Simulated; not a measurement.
# Ca2, a composed functional: a self-consistent calculation at fixed positions

Program: an electronic-structure code (development build), plane waves with its own PAW datasets. The cell is a known structure type with other elements put in, then strained and with its atoms displaced. It was generated, and needn't be a real material.

## Input

Lengths are in Å, energies in eV and positions fractional. Keys for the starting density, mixing and convergence are left out.

```yaml
crystal:
  lattice:
    - [1.752493, 3.032346, -0.109487]
    - [-1.751029, 3.031501, -0.078261]
    - [-0.049601, -0.172185, 5.412983]
  atoms:
    - { symbol: Ca, position: [0.353253, 0.327764, 0.229415] }
    - { symbol: Ca, position: [0.661787, 0.653835, 0.755658] }
kpoints:
  mp_grid: { grid: [4, 4, 2], shift: [0, 0, 0] }
magnetization:
  spin_polarized: false
scf:
  occupations: { method: fermi_dirac, width: 0.0331 }
hamiltonian:
  pseudopotentials: { kind: paw }
  xc:
    exchange: pbe
    correlation: pbe
    exx: { coeff: 0.367, omega: 0.262 }
basis:
  ecutwfc: 420
```

## Result

The hybrid ran on the mesh above. Its free energy and density were then corrected to a 6×6×4 mesh, by adding the change that a PBE run showed between the two meshes.

- Free energy: -3634.7102 eV per cell, -1817.3551 eV per atom (its zero depends on the PAW datasets)
- Valence electrons: 20
- k-points at the start of the run: 20
- Spin: not polarised

Electrons near each atom are the smooth valence density's integral over a sphere (radii in Å: Ca 1.40). The spheres may overlap, only waves up to 11 Å⁻¹ are summed, and the values aren't ionic charges.

| Atom | Electrons |
|---|---|
| Ca 1 | 8.51 |
| Ca 2 | 8.51 |

Long-wave Fourier components of the smooth valence density, as its integral over the cell times exp(-iG·r), in electrons:

| h k l | d, Å | Re | Im |
|---|---|---|---|
| 0 0 1 | 5.404 | 1.33 | 0.06 |
| 0 1 0 | 3.033 | -5.66 | -0.33 |
| 1 0 0 | 3.032 | -6.17 | 0.29 |
| 1 1 0 | 3.027 | -4.46 | -0.05 |
| 1 1 -1 | 2.715 | -9.50 | 0.35 |
| 0 0 2 | 2.702 | -9.94 | -0.94 |
| 1 0 -1 | 2.699 | 7.87 | -0.74 |
| 0 1 -1 | 2.663 | 8.17 | 0.09 |
| 0 1 1 | 2.627 | -8.78 | -0.92 |
| 1 0 1 | 2.593 | -8.50 | 0.00 |
| 1 1 1 | 2.573 | 8.58 | 0.49 |
| 1 1 -2 | 2.082 | 1.97 | -0.16 |
| 1 0 -2 | 2.066 | 5.27 | -0.75 |
| 0 1 -2 | 2.034 | 4.88 | -0.18 |

This state isn't known to be the ground state.
